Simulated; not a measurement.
# W3Al6, PBE: a self-consistent calculation at fixed positions

Program: an electronic-structure code (development build), plane waves with its own PAW datasets. The cell is strained, with displaced atoms. It was generated, and needn't be a real material.

## Input

Lengths are in Å, energies in eV and positions fractional. Keys for the starting density, mixing and convergence are left out.

```yaml
crystal:
  lattice:
    - [4.910657, 0.064633, -0.02267]
    - [-2.399355, 4.121814, -0.019421]
    - [-0.031578, -0.049469, 6.728985]
  atoms:
    - { symbol: W, position: [0.498578, 0.490435, 0.166455] }
    - { symbol: W, position: [0.005087, 0.492322, 0.840444] }
    - { symbol: W, position: [0.492127, 0.002698, 0.506284] }
    - { symbol: Al, position: [0.83043, 0.161439, 0.163639] }
    - { symbol: Al, position: [0.685241, 0.836648, 0.830402] }
    - { symbol: Al, position: [0.845154, 0.682343, 0.499756] }
    - { symbol: Al, position: [0.161056, 0.832283, 0.173794] }
    - { symbol: Al, position: [0.313288, 0.176391, 0.826977] }
    - { symbol: Al, position: [0.163802, 0.322192, 0.497967] }
kpoints:
  mp_grid: { grid: [4, 4, 3], shift: [0.5, 0.0, 0.0] }
magnetization:
  spin_polarized: false
scf:
  occupations: { method: fermi_dirac }
  lower_state_search: "off"
hamiltonian:
  pseudopotentials: { kind: paw }
  xc: pbe
basis:
  ecutwfc: 420
```

## Result

- Free energy: -34379.3471 eV per cell, -3819.9275 eV per atom (its zero depends on the PAW datasets)
- Energy extrapolated to zero smearing: -34379.2367 eV per cell
- Valence electrons: 60
- k-points at the start of the run: 24
- Spin: not polarised

Electrons near each atom are the smooth valence density's integral over a sphere (radii in Å: W 1.40, Al 1.40). The spheres may overlap, only waves up to 11 Å⁻¹ are summed, and the values aren't ionic charges.

| Atom | Electrons |
|---|---|
| W 1 | 12.45 |
| W 2 | 12.47 |
| W 3 | 12.45 |
| Al 4 | 2.50 |
| Al 5 | 2.51 |
| Al 6 | 2.50 |
| Al 7 | 2.50 |
| Al 8 | 2.57 |
| Al 9 | 2.52 |

Long-wave Fourier components of the smooth valence density, as its integral over the cell times exp(-iG·r), in electrons:

| h k l | d, Å | Re | Im |
|---|---|---|---|
| 0 0 1 | 6.728 | 0.33 | 0.22 |
| 1 0 0 | 4.276 | -8.22 | -0.93 |
| 1 -1 0 | 4.178 | -8.06 | -0.33 |
| 0 1 0 | 4.153 | -8.33 | -1.27 |
| 1 0 -1 | 3.634 | 8.06 | -12.9 |
| 1 0 1 | 3.584 | 8.37 | 13.5 |
| 0 1 -1 | 3.557 | -16.1 | -0.92 |
| 1 -1 -1 | 3.550 | 8.51 | 14.2 |
| 1 -1 1 | 3.549 | 6.43 | -12.5 |
| 0 1 1 | 3.511 | -15.9 | 0.10 |
| 0 0 2 | 3.364 | 0.55 | -0.34 |
| 1 0 -2 | 2.664 | -5.63 | -11.4 |
| 0 1 -2 | 2.633 | 11.4 | 0.96 |
| 1 0 2 | 2.624 | -5.27 | 10.9 |

This state isn't known to be the ground state.
